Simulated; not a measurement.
# S4AgAl2, r2SCANh: a self-consistent calculation at fixed positions

Program: an electronic-structure code (development build), plane waves with its own PAW datasets. The cell is a crystal's, with a point defect. It was generated, and needn't be a real material.

## Input

Lengths are in Å, energies in eV and positions fractional. Keys for the starting density, mixing and convergence are left out.

```yaml
crystal:
  lattice:
    - [-0.046458, 5.421792, 0.037783]
    - [5.474305, -0.046458, 0.004678]
    - [2.709585, 2.652627, -5.047352]
  atoms:
    - { symbol: S, position: [0.392511, 0.362583, 0.711254] }
    - { symbol: S, position: [0.586987, 0.122802, 0.274363] }
    - { symbol: S, position: [0.916339, 0.917148, 0.716378] }
    - { symbol: S, position: [0.115187, 0.655879, 0.230525] }
    - { symbol: Ag, position: [0.495016, 0.522218, 0.031905] }
    - { symbol: Al, position: [0.741174, 0.225286, 0.487467] }
    - { symbol: Al, position: [0.960426, 0.922638, 0.038663] }
kpoints:
  mp_grid: { grid: [2, 2, 2], shift: [0, 0, 0] }
magnetization:
  spin_polarized: false
scf:
  occupations: { method: fermi_dirac }
hamiltonian:
  pseudopotentials: { kind: paw }
  xc: r2scanh
basis:
  ecutwfc: 500
```

## Result

The hybrid ran on the mesh above. Its free energy and density were then corrected to a 4×4×4 mesh, by adding the change that an r2SCAN run showed between the two meshes.

- Free energy: -12310.6963 eV per cell, -1758.6709 eV per atom (its zero depends on the PAW datasets)
- Valence electrons: 49
- k-points at the start of the run: 8
- Spin: not polarised

Electrons near each atom are the smooth valence density's integral over a sphere (radii in Å: S 1.32, Ag 1.40, Al 1.40). The spheres may overlap, only waves up to 11 Å⁻¹ are summed, and the values aren't ionic charges.

| Atom | Electrons |
|---|---|
| S 1 | 5.28 |
| S 2 | 5.52 |
| S 3 | 5.51 |
| S 4 | 5.70 |
| Ag 5 | 18.29 |
| Al 6 | 2.62 |
| Al 7 | 2.68 |

Long-wave Fourier components of the smooth valence density, as its integral over the cell times exp(-iG·r), in electrons:

| h k l | d, Å | Re | Im |
|---|---|---|---|
| 0 0 1 | 5.068 | 13.6 | -3.77 |
| 0 1 0 | 4.820 | -12.7 | 0.93 |
| 0 1 1 | 4.812 | -13.1 | 8.60 |
| 1 0 0 | 4.808 | -14.7 | 0.07 |
| 1 0 1 | 4.753 | -13.1 | 1.59 |
| 1 -1 0 | 3.885 | 14.4 | -0.21 |
| 1 1 1 | 3.819 | 14.0 | -3.59 |
| 1 -1 -1 | 3.096 | 12.7 | -6.09 |
| 1 -1 1 | 3.071 | 11.7 | 10.1 |
| 1 1 0 | 3.067 | 14.8 | 9.71 |
| 1 1 2 | 3.034 | 13.0 | -16.4 |
| 1 0 -1 | 2.885 | -10.9 | -3.75 |
| 0 1 -1 | 2.878 | -13.5 | 0.35 |
| 0 1 2 | 2.873 | -10.3 | 7.03 |

This state isn't known to be the ground state.
